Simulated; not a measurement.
# Fe2P2O7, PBE: a self-consistent calculation at fixed positions

Program: an electronic-structure code (development build), plane waves with its own PAW datasets. The cell is strained, with displaced atoms. It was generated, and needn't be a real material.

## Input

Lengths are in Å, energies in eV and positions fractional. Keys for the starting density, mixing and convergence are left out.

```yaml
crystal:
  lattice:
    - [3.171205, 4.346071, -0.06483]
    - [3.438612, -4.269133, -0.132572]
    - [1.19748, 0.065132, -4.193712]
  atoms:
    - { symbol: Fe, position: [0.332329, 0.710813, 0.536334] }
    - { symbol: Fe, position: [0.700281, 0.308433, 0.477736] }
    - { symbol: P, position: [0.779731, 0.787821, 0.913421] }
    - { symbol: P, position: [0.216482, 0.224615, 0.089218] }
    - { symbol: O, position: [0.033237, 0.991687, 0.988506] }
    - { symbol: O, position: [0.370411, 0.381154, 0.786188] }
    - { symbol: O, position: [0.610596, 0.610315, 0.224806] }
    - { symbol: O, position: [0.923239, 0.650738, 0.733047] }
    - { symbol: O, position: [0.037141, 0.34768, 0.260763] }
    - { symbol: O, position: [0.599636, 0.915828, 0.73191] }
    - { symbol: O, position: [0.355092, 0.044895, 0.289746] }
kpoints:
  mp_grid: { grid: [4, 4, 4], shift: [0.0, 0.5, 0.5] }
magnetization:
  spin_polarized: false
scf:
  occupations: { method: fermi_dirac }
  lower_state_search: "off"
hamiltonian:
  pseudopotentials: { kind: paw }
  xc: pbe
basis:
  ecutwfc: 420
```

## Result

- Free energy: -14440.6518 eV per cell, -1312.7865 eV per atom (its zero depends on the PAW datasets)
- Energy extrapolated to zero smearing: -14440.4745 eV per cell
- Valence electrons: 84
- k-points at the start of the run: 32
- Spin: not polarised

Electrons near each atom are the smooth valence density's integral over a sphere (radii in Å: Fe 1.40, P 1.39, O 0.95). The spheres may overlap, only waves up to 11 Å⁻¹ are summed, and the values aren't ionic charges.

| Atom | Electrons |
|---|---|
| Fe 1 | 15.81 |
| Fe 2 | 15.73 |
| P 3 | 9.83 |
| P 4 | 10.21 |
| O 5 | 6.02 |
| O 6 | 6.07 |
| O 7 | 5.97 |
| O 8 | 5.99 |
| O 9 | 5.99 |
| O 10 | 5.85 |
| O 11 | 5.82 |

Long-wave Fourier components of the smooth valence density, as the integral over the cell of the density times exp(-iG·r), in electrons:

| h k l | d, Å | Re | Im |
|---|---|---|---|
| 0 1 0 | 5.136 | -6.24 | 1.73 |
| 1 0 0 | 5.038 | -10.0 | -0.30 |
| 1 -1 0 | 4.309 | -5.72 | -0.37 |
| 0 0 1 | 4.156 | -16.9 | 1.53 |
| 0 1 1 | 3.703 | -1.74 | -0.20 |
| 1 0 1 | 3.680 | 12.9 | -3.66 |
| 1 1 0 | 3.150 | 9.26 | -7.64 |
| 1 -1 1 | 2.999 | 23.6 | -0.31 |
| 1 -1 -1 | 2.984 | 28.4 | -1.29 |
| 1 1 1 | 2.984 | -34.2 | 2.75 |
| 0 1 -1 | 2.903 | 19.3 | -0.43 |
| 1 0 -1 | 2.878 | 13.3 | -0.47 |
| 1 -2 0 | 2.634 | 10.8 | -1.60 |
| 2 -1 0 | 2.594 | 15.1 | -5.39 |

This state isn't known to be the ground state. Spin polarisation was switched off, and a magnetic state may lie much lower.
